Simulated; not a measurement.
# Ba2CoWO6, a composed functional: a self-consistent calculation at fixed positions

Program: an electronic-structure code (development build), plane waves with its own PAW datasets. The cell is a known structure type with other elements put in, at an estimated volume. It was generated, and needn't be a real material.

## Input

Lengths are in Å, energies in eV and positions fractional. Keys for the starting density, mixing and convergence are left out.

```yaml
crystal:
  lattice:
    - [0.0, 4.054546, 4.054546]
    - [4.054546, 0.0, 4.054546]
    - [4.054546, 4.054546, 0.0]
  atoms:
    - { symbol: Ba, position: [0.25, 0.25, 0.25] }
    - { symbol: Ba, position: [0.75, 0.75, 0.75] }
    - { symbol: Co, position: [0.0, 0.0, 0.0] }
    - { symbol: W, position: [0.5, 0.5, 0.5] }
    - { symbol: O, position: [0.73797, 0.26203, 0.26203] }
    - { symbol: O, position: [0.26203, 0.73797, 0.26203] }
    - { symbol: O, position: [0.26203, 0.73797, 0.73797] }
    - { symbol: O, position: [0.73797, 0.26203, 0.73797] }
    - { symbol: O, position: [0.26203, 0.26203, 0.73797] }
    - { symbol: O, position: [0.73797, 0.73797, 0.26203] }
kpoints:
  mp_grid: { grid: [4, 4, 4], shift: [0.0, 0.0, 0.0] }
magnetization:
  spin_polarized: false
scf:
  occupations: { method: fermi_dirac, width: 0.111 }
  lower_state_search: "off"
hamiltonian:
  pseudopotentials: { kind: paw }
  xc:
    exchange: { pbe: { weight: 1.0, kappa: 0.676, mu: 0.1725 } }
    correlation: { pbe: { weight: 1.0, beta: 0.0661 } }
basis:
  ecutwfc: 420
```

## Result

- Free energy: -30609.3323 eV per cell, -3060.9332 eV per atom (its zero depends on the PAW datasets)
- Energy extrapolated to zero smearing: -30609.2451 eV per cell
- Valence electrons: 87
- k-points at the start of the run: 8
- Spin: not polarised

Electrons near each atom are the smooth valence density's integral over a sphere (radii in Å: Ba 1.40, Co 1.39, W 1.40, O 0.95). The spheres may overlap, only waves up to 11 Å⁻¹ are summed, and the values aren't ionic charges.

| Atom | Electrons |
|---|---|
| Ba 1 | 7.41 |
| Ba 2 | 7.41 |
| Co 3 | 16.47 |
| W 4 | 13.51 |
| O 5 | 5.70 |
| O 6 | 5.70 |
| O 7 | 5.70 |
| O 8 | 5.70 |
| O 9 | 5.70 |
| O 10 | 5.70 |

Long-wave Fourier components of the smooth valence density, as its integral over the cell times exp(-iG·r), in electrons:

| h k l | d, Å | Re | Im |
|---|---|---|---|
| 0 0 1 | 4.682 | 2.06 | 0.00 |
| 0 1 0 | 4.682 | 2.06 | 0.00 |
| 1 0 0 | 4.682 | 2.06 | 0.00 |
| 1 1 1 | 4.682 | 2.06 | 0.00 |
| 0 1 1 | 4.054 | 23.2 | 0.00 |
| 1 0 1 | 4.054 | 23.2 | 0.00 |
| 1 1 0 | 4.054 | 23.2 | 0.00 |
| 0 1 -1 | 2.867 | 16.7 | 0.00 |
| 1 0 -1 | 2.867 | 16.7 | 0.00 |
| 1 1 2 | 2.867 | 16.7 | 0.00 |
| 1 2 1 | 2.867 | 16.7 | 0.00 |
| 1 -1 0 | 2.867 | 16.7 | 0.00 |
| 2 1 1 | 2.867 | 16.7 | 0.00 |
| 0 1 2 | 2.445 | 6.22 | 0.00 |

This state isn't known to be the ground state.
